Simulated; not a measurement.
# V4In2, r2SCAN: a self-consistent calculation at fixed positions

Program: an electronic-structure code (development build), plane waves with its own PAW datasets. The cell is a known structure type with other elements put in, at an estimated volume. It was generated, and needn't be a real material.

## Input

Lengths are in Å, energies in eV and positions fractional. Keys for the starting density, mixing and convergence are left out.

```yaml
crystal:
  lattice:
    - [2.189416, 3.792179, 0.0]
    - [-2.189416, 3.792179, 0.0]
    - [0.0, 0.0, 5.376354]
  atoms:
    - { symbol: V, position: [0.0, 0.0, 0.0], spin: 2.0 }
    - { symbol: V, position: [0.0, 0.0, 0.5], spin: 2.0 }
    - { symbol: In, position: [0.3333, 0.3334, 0.25] }
    - { symbol: In, position: [0.6666, 0.6667, 0.75] }
    - { symbol: V, position: [0.3333, 0.3334, 0.75], spin: 2.0 }
    - { symbol: V, position: [0.6666, 0.6667, 0.25], spin: 2.0 }
kpoints:
  mp_grid: { grid: [5, 5, 4], shift: [0.0, 0.0, 0.0] }
magnetization:
  spin_polarized: true
  magnetic_field: 184.8
scf:
  occupations: { method: cold, width: 0.1727 }
hamiltonian:
  pseudopotentials: { kind: paw }
  xc: r2scan
basis:
  ecutwfc: 500
```

## Result

- Free energy: -22890.4916 eV per cell, -3815.0819 eV per atom (its zero depends on the PAW datasets)
- Energy extrapolated to zero smearing: -22890.4868 eV per cell
- Valence electrons: 78
- k-points at the start of the run: 27
- Spin: collinear
- Total spin moment of the cell: about 0.1 μB

Electrons near each atom are the smooth valence density's integral over a sphere (radii in Å: V 1.40, In 1.40). The spheres may overlap, only waves up to 11 Å⁻¹ are summed, and the values aren't ionic charges. The spin moments are the program's own, from other spheres that don't overlap.

| Atom | Electrons | Spin moment, μB |
|---|---|---|
| V 1 | 12.26 | -1.47 |
| V 2 | 12.26 | -1.47 |
| In 3 | 12.07 | 0.00 |
| In 4 | 12.07 | 0.00 |
| V 5 | 12.42 | 1.52 |
| V 6 | 12.42 | 1.52 |

Long-wave Fourier components of the smooth valence density, as its integral over the cell times exp(-iG·r), in electrons:

| h k l | d, Å | Re | Im |
|---|---|---|---|
| 0 1 0 | 3.792 | 0.62 | 0.01 |
| 1 0 0 | 3.792 | 0.62 | -0.01 |
| 1 1 0 | 3.792 | 0.63 | 0.00 |
| 0 1 1 | 3.099 | 1.32 | 0.00 |
| 0 1 -1 | 3.099 | -1.32 | 0.00 |
| 1 0 1 | 3.099 | 1.32 | 0.00 |
| 1 0 -1 | 3.099 | -1.32 | 0.00 |
| 1 1 1 | 3.099 | -1.34 | 0.00 |
| 1 1 -1 | 3.099 | 1.34 | 0.00 |
| 0 0 2 | 2.688 | -13.8 | 0.00 |
| 0 1 2 | 2.193 | 24.2 | 0.00 |
| 0 1 -2 | 2.193 | 24.2 | 0.00 |
| 1 0 2 | 2.193 | 24.2 | 0.00 |
| 1 0 -2 | 2.193 | 24.2 | 0.00 |

This state isn't known to be the ground state.
